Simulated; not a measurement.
# CCe3Tm, a composed functional: a self-consistent calculation at fixed positions

Program: an electronic-structure code (development build), plane waves with its own PAW datasets. The cell is a known structure type with other elements put in, then strained and with its atoms displaced. It was generated, and needn't be a real material.

## Input

Lengths are in Å, energies in eV and positions fractional. Keys for the starting density, mixing and convergence are left out.

```yaml
crystal:
  lattice:
    - [5.277347, -0.094873, -0.025957]
    - [-0.094873, 5.222043, -0.026052]
    - [-0.025957, -0.026052, 5.146984]
  atoms:
    - { symbol: C, position: [0.515859, 0.467178, 0.523283] }
    - { symbol: Ce, position: [0.498215, 0.549606, 0.018133] }
    - { symbol: Ce, position: [0.991251, 0.531622, 0.538898] }
    - { symbol: Ce, position: [0.488565, 0.011695, 0.480208] }
    - { symbol: Tm, position: [0.973945, 0.011777, 0.911632] }
kpoints:
  mp_grid: { grid: [4, 4, 4], shift: [0.0, 0.5, 0.0] }
magnetization:
  spin_polarized: false
scf:
  occupations: { method: fermi_dirac }
  lower_state_search: "off"
hamiltonian:
  pseudopotentials: { kind: paw }
  xc: { exchange: slater, correlation: pbe }
basis:
  ecutwfc: 420
```

## Result

- Free energy: -31833.2876 eV per cell, -6366.6575 eV per atom (its zero depends on the PAW datasets)
- Energy extrapolated to zero smearing: -31832.8745 eV per cell
- Valence electrons: 63
- k-points at the start of the run: 32
- Spin: not polarised

Electrons near each atom are the smooth valence density's integral over a sphere (radii in Å: C 1.06, Ce 1.40, Tm 1.40). The spheres may overlap, only waves up to 11 Å⁻¹ are summed, and the values aren't ionic charges.

| Atom | Electrons |
|---|---|
| C 1 | 3.52 |
| Ce 2 | 9.33 |
| Ce 3 | 9.36 |
| Ce 4 | 9.37 |
| Tm 5 | 20.87 |

Long-wave Fourier components of the smooth valence density, as its integral over the cell times exp(-iG·r), in electrons:

| h k l | d, Å | Re | Im |
|---|---|---|---|
| 1 0 0 | 5.274 | 7.62 | 3.36 |
| 0 1 0 | 5.219 | 8.45 | 1.50 |
| 0 0 1 | 5.147 | 5.20 | 11.0 |
| 1 -1 0 | 3.779 | 13.6 | 2.73 |
| 1 0 -1 | 3.703 | 13.2 | -9.44 |
| 0 1 -1 | 3.684 | 11.0 | -6.59 |
| 1 0 1 | 3.665 | 9.85 | 13.7 |
| 0 1 1 | 3.646 | 12.1 | 7.86 |
| 1 1 0 | 3.645 | 13.9 | 0.99 |
| 1 -1 1 | 3.046 | 22.5 | 14.6 |
| 1 -1 -1 | 3.046 | 25.5 | -0.29 |
| 1 1 -1 | 2.995 | 25.0 | -8.57 |
| 1 1 1 | 2.954 | 22.5 | 6.55 |
| 2 0 0 | 2.637 | 26.3 | 5.24 |

This state isn't known to be the ground state.
